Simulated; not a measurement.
# O4K2F2S2, r2SCAN: a self-consistent calculation at fixed positions

Program: an electronic-structure code (development build), plane waves with its own PAW datasets. The cell is strained, with displaced atoms. It was generated, and needn't be a real material.

## Input

Lengths are in Å, energies in eV and positions fractional. Keys for the starting density, mixing and convergence are left out.

```yaml
crystal:
  lattice:
    - [6.852615, 0.056221, -0.029745]
    - [0.045731, 5.682064, 0.248333]
    - [-1.415179, 0.183105, 4.546755]
  atoms:
    - { symbol: O, position: [0.692386, 0.038629, 0.346717] }
    - { symbol: O, position: [0.303726, 0.54433, 0.666083] }
    - { symbol: O, position: [0.316721, 0.978173, 0.669449] }
    - { symbol: O, position: [0.69226, 0.448457, 0.31791] }
    - { symbol: K, position: [0.301092, 0.247383, 0.149] }
    - { symbol: K, position: [0.688309, 0.732261, 0.866711] }
    - { symbol: F, position: [0.890074, 0.235763, 0.803365] }
    - { symbol: F, position: [0.129875, 0.71763, 0.246314] }
    - { symbol: S, position: [0.818809, 0.241712, 0.400782] }
    - { symbol: S, position: [0.162694, 0.759888, 0.570799] }
kpoints:
  mp_grid: { grid: [3, 3, 4], shift: [0.5, 0.5, 0.0] }
magnetization:
  spin_polarized: false
scf:
  occupations: { method: cold, width: 0.2931 }
  lower_state_search: "off"
hamiltonian:
  pseudopotentials: { kind: paw }
  xc: r2scan
basis:
  ecutwfc: 500
```

## Result

- Free energy: -8791.7994 eV per cell, -879.1799 eV per atom (its zero depends on the PAW datasets)
- Energy extrapolated to zero smearing: -8791.7994 eV per cell
- Valence electrons: 68
- k-points at the start of the run: 19
- Spin: not polarised

Electrons near each atom are the smooth valence density's integral over a sphere (radii in Å: O 0.95, K 1.40, F 0.96, S 1.32). The spheres may overlap, only waves up to 11 Å⁻¹ are summed, and the values aren't ionic charges.

| Atom | Electrons |
|---|---|
| O 1 | 5.97 |
| O 2 | 5.91 |
| O 3 | 5.71 |
| O 4 | 6.04 |
| K 5 | 7.83 |
| K 6 | 7.83 |
| F 7 | 6.72 |
| F 8 | 6.89 |
| S 9 | 8.27 |
| S 10 | 7.88 |

Long-wave Fourier components of the smooth valence density, as its integral over the cell times exp(-iG·r), in electrons:

| h k l | d, Å | Re | Im |
|---|---|---|---|
| 1 0 0 | 6.530 | 0.61 | -0.48 |
| 0 1 0 | 5.666 | -0.57 | -1.12 |
| 0 0 1 | 4.528 | -6.58 | -1.12 |
| 1 0 -1 | 4.396 | -3.34 | 1.78 |
| 1 1 0 | 4.370 | 6.89 | 0.13 |
| 1 -1 0 | 4.194 | -7.66 | 1.10 |
| 0 1 1 | 3.696 | -6.63 | 0.28 |
| 1 -1 -1 | 3.572 | 23.1 | -0.99 |
| 0 1 -1 | 3.397 | 3.34 | -2.90 |
| 1 1 -1 | 3.383 | -22.7 | -3.02 |
| 1 0 1 | 3.284 | 2.64 | 1.47 |
| 2 0 0 | 3.265 | -24.1 | -0.61 |
| 2 0 -1 | 3.137 | 18.2 | -1.12 |
| 1 1 1 | 2.950 | 1.70 | -3.26 |

This state isn't known to be the ground state.
